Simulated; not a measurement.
# MnPbO3, PBE0: a self-consistent calculation at fixed positions

Program: an electronic-structure code (development build), plane waves with its own PAW datasets. The cell is a known structure type with other elements put in, at an estimated volume. It was generated, and needn't be a real material.

## Input

Lengths are in Å, energies in eV and positions fractional. Keys for the starting density, mixing and convergence are left out.

```yaml
crystal:
  lattice:
    - [3.86535001, 0.0, 0.0]
    - [0.0, 3.86535001, 0.0]
    - [0.0, 0.0, 4.11380451]
  atoms:
    - { symbol: Mn, position: [0.0, 0.0, 0.0337], spin: 4.5 }
    - { symbol: Pb, position: [0.5, 0.5, 0.5] }
    - { symbol: O, position: [0.0, 0.0, 0.6088] }
    - { symbol: O, position: [0.5, 0.0, 0.1123] }
    - { symbol: O, position: [0.0, 0.5, 0.1123] }
kpoints:
  mp_grid: { grid: [5, 5, 5], shift: [0, 0, 0] }
magnetization:
  spin_polarized: true
scf:
  occupations: { method: fermi_dirac }
hamiltonian:
  pseudopotentials: { kind: paw }
  xc: pbe0
basis:
  ecutwfc: 420
```

## Result

- Free energy: -17505.9508 eV per cell, -3501.1902 eV per atom (its zero depends on the PAW datasets)
- Energy extrapolated to zero smearing: -17505.9507 eV per cell
- Valence electrons: 47
- k-points at the start of the run: 18
- Spin: collinear
- Total spin moment of the cell: about 3.0 μB

Electrons near each atom are the smooth valence density's integral over a sphere (radii in Å: Mn 1.40, Pb 1.40, O 0.95). The spheres may overlap, only waves up to 11 Å⁻¹ are summed, and the values aren't ionic charges. The spin moments are the program's own, from other spheres that don't overlap.

| Atom | Electrons | Spin moment, μB |
|---|---|---|
| Mn 1 | 15.34 | 2.53 |
| Pb 2 | 11.81 | 0.01 |
| O 3 | 5.69 | 0.04 |
| O 4 | 5.69 | -0.04 |
| O 5 | 5.69 | -0.04 |

Long-wave Fourier components of the smooth valence density, as the integral over the cell of the density times exp(-iG·r), in electrons:

| h k l | d, Å | Re | Im |
|---|---|---|---|
| 0 0 1 | 4.114 | 5.83 | -5.84 |
| 0 1 0 | 3.865 | 7.33 | 0.00 |
| 1 0 0 | 3.865 | 7.33 | 0.00 |
| 0 1 1 | 2.817 | 13.2 | 0.69 |
| 0 1 -1 | 2.817 | 13.2 | -0.69 |
| 1 0 1 | 2.817 | 13.2 | 0.69 |
| 1 0 -1 | 2.817 | 13.2 | -0.69 |
| 1 1 0 | 2.733 | 12.0 | 0.00 |
| 1 -1 0 | 2.733 | 12.0 | 0.00 |
| 1 1 1 | 2.277 | -5.31 | 5.19 |
| 1 1 -1 | 2.277 | -5.31 | -5.19 |
| 1 -1 1 | 2.277 | -5.31 | 5.19 |
| 1 -1 -1 | 2.277 | -5.31 | -5.19 |
| 0 0 2 | 2.057 | 13.1 | -12.5 |

This state isn't known to be the ground state.
